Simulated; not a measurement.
# Sb4V2O10, PBE +U: a self-consistent calculation at fixed positions

Program: an electronic-structure code (development build), plane waves with its own PAW datasets. The cell is strained, with displaced atoms. It was generated, and needn't be a real material.

## Input

Lengths are in Å, energies in eV and positions fractional. Keys for the starting density, mixing and convergence are left out.

```yaml
crystal:
  lattice:
    - [8.90736705, 2.35625539, 0.04084624]
    - [8.90652286, -2.35308657, 0.04397542]
    - [0.46306528, 0.00366367, -5.38954229]
  atoms:
    - { symbol: Sb, position: [0.88239957, 0.44875196, 0.83734531] }
    - { symbol: Sb, position: [0.57798361, 0.10989628, 0.64144543] }
    - { symbol: Sb, position: [0.14896957, 0.53201121, 0.1816316] }
    - { symbol: Sb, position: [0.4550499, 0.88024286, 0.36403313] }
    - { symbol: V, position: [0.38094871, 0.61280384, 0.73798229], spin: 2.0 }
    - { symbol: V, position: [0.60185143, 0.40481368, 0.25677751], spin: 2.0 }
    - { symbol: O, position: [0.0314226, 0.96969809, 0.74762257] }
    - { symbol: O, position: [0.96040662, 0.04577665, 0.23120756] }
    - { symbol: O, position: [0.54527108, 0.58938939, 0.98392092] }
    - { symbol: O, position: [0.46151299, 0.39511852, 0.51452487] }
    - { symbol: O, position: [0.44337919, 0.4108782, 0.03384877] }
    - { symbol: O, position: [0.58355125, 0.56350056, 0.46739899] }
    - { symbol: O, position: [0.62875021, 0.78542068, 0.67488591] }
    - { symbol: O, position: [0.20618395, 0.38791387, 0.85291258] }
    - { symbol: O, position: [0.38142724, 0.21358611, 0.36345306] }
    - { symbol: O, position: [0.80392335, 0.60332047, 0.13723457] }
kpoints:
  mp_grid: { grid: [4, 4, 4], shift: [0.5, 0.5, 0.0] }
magnetization:
  spin_polarized: true
scf:
  occupations: { method: fermi_dirac }
hamiltonian:
  pseudopotentials: { kind: paw }
  xc: pbe
  hubbard:
    projectors: all-electron-ortho-atomic
    sites: [{ species: V, l: d, u: 5.08, j: 0.69 }]
basis:
  ecutwfc: 420
```

## Result

- Free energy: -37428.4466 eV per cell, -2339.2779 eV per atom (its zero depends on the PAW datasets)
- Energy extrapolated to zero smearing: -37428.4466 eV per cell
- Valence electrons: 146
- k-points at the start of the run: 32
- Spin: collinear
- Total spin moment of the cell: about 0.0 μB

Electrons near each atom are the smooth valence density's integral over a sphere (radii in Å: Sb 1.40, V 1.40, O 0.95). The spheres may overlap, only waves up to 11 Å⁻¹ are summed, and the values aren't ionic charges. The spin moments are the program's own, from other spheres that don't overlap.

| Atom | Electrons | Spin moment, μB |
|---|---|---|
| Sb 1 | 13.80 | 0.00 |
| Sb 2 | 13.65 | 0.00 |
| Sb 3 | 13.84 | 0.00 |
| Sb 4 | 13.36 | 0.00 |
| V 5 | 13.48 | -0.72 |
| V 6 | 14.09 | 0.72 |
| O 7 | 5.64 | 0.11 |
| O 8 | 5.63 | -0.10 |
| O 9 | 5.77 | 0.00 |
| O 10 | 5.95 | 0.00 |
| O 11 | 5.83 | 0.00 |
| O 12 | 5.85 | 0.00 |
| O 13 | 5.91 | 0.00 |
| O 14 | 5.71 | 0.00 |
| O 15 | 5.97 | 0.00 |
| O 16 | 5.81 | 0.00 |

Long-wave Fourier components of the smooth valence density, as its integral over the cell times exp(-iG·r), in electrons:

| h k l | d, Å | Re | Im |
|---|---|---|---|
| 1 1 0 | 8.878 | 6.16 | 1.55 |
| 0 0 1 | 5.392 | -4.02 | -0.68 |
| 1 1 1 | 4.783 | 2.18 | -2.84 |
| 1 0 0 | 4.552 | -35.0 | 1.31 |
| 0 1 0 | 4.552 | -34.6 | -1.82 |
| 1 1 -1 | 4.452 | -0.81 | -0.77 |
| 2 2 0 | 4.439 | 8.15 | 1.94 |
| 2 1 0 | 3.686 | 10.6 | -2.38 |
| 1 2 0 | 3.685 | 14.2 | -0.03 |
| 2 2 1 | 3.572 | -1.63 | 1.33 |
| 1 0 1 | 3.517 | 21.5 | 1.07 |
| 0 1 1 | 3.512 | -25.0 | 3.67 |
| 0 1 -1 | 3.445 | -20.4 | -2.65 |
| 1 0 -1 | 3.441 | 27.1 | -3.77 |

This state isn't known to be the ground state.
